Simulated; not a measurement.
# TlCe, PBE: a self-consistent calculation at fixed positions

Program: an electronic-structure code (development build), plane waves with its own PAW datasets. The cell is a known structure type with other elements put in, at an estimated volume. It was generated, and needn't be a real material.

## Input

Lengths are in Å, energies in eV and positions fractional. Keys for the starting density, mixing and convergence are left out.

```yaml
crystal:
  lattice:
    - [3.844033, 0.0, 0.0]
    - [0.0, 3.844033, 0.0]
    - [0.0, 0.0, 3.844033]
  atoms:
    - { symbol: Tl, position: [0.0, 0.0, 0.0] }
    - { symbol: Ce, position: [0.5, 0.5, 0.5] }
kpoints:
  mp_grid: { grid: [5, 5, 5], shift: [0.5, 0.5, 0.5] }
magnetization:
  spin_polarized: false
scf:
  occupations: { method: gaussian, width: 0.041 }
  lower_state_search: "off"
hamiltonian:
  pseudopotentials: { kind: paw }
  xc: pbe
basis:
  ecutwfc: 420
```

## Result

- Free energy: -18020.0660 eV per cell, -9010.0330 eV per atom (its zero depends on the PAW datasets)
- Energy extrapolated to zero smearing: -18020.0608 eV per cell
- Valence electrons: 25
- k-points at the start of the run: 10
- Spin: not polarised

Electrons near each atom are the smooth valence density's integral over a sphere (radii in Å: Tl 1.40, Ce 1.40). The spheres may overlap, only waves up to 11 Å⁻¹ are summed, and the values aren't ionic charges.

| Atom | Electrons |
|---|---|
| Tl 1 | 11.42 |
| Ce 2 | 9.33 |

Long-wave Fourier components of the smooth valence density, as its integral over the cell times exp(-iG·r), in electrons:

| h k l | d, Å | Re | Im |
|---|---|---|---|
| 0 0 1 | 3.844 | 2.26 | 0.00 |
| 0 1 0 | 3.844 | 2.26 | 0.00 |
| 1 0 0 | 3.844 | 2.26 | 0.00 |
| 0 1 1 | 2.718 | 9.89 | 0.00 |
| 0 1 -1 | 2.718 | 9.89 | 0.00 |
| 1 0 1 | 2.718 | 9.89 | 0.00 |
| 1 0 -1 | 2.718 | 9.89 | 0.00 |
| 1 1 0 | 2.718 | 9.89 | 0.00 |
| 1 -1 0 | 2.718 | 9.89 | 0.00 |
| 1 1 1 | 2.219 | 2.18 | 0.00 |
| 1 1 -1 | 2.219 | 2.18 | 0.00 |
| 1 -1 1 | 2.219 | 2.18 | 0.00 |
| 1 -1 -1 | 2.219 | 2.18 | 0.00 |
| 0 0 2 | 1.922 | 4.78 | 0.00 |

This state isn't known to be the ground state.
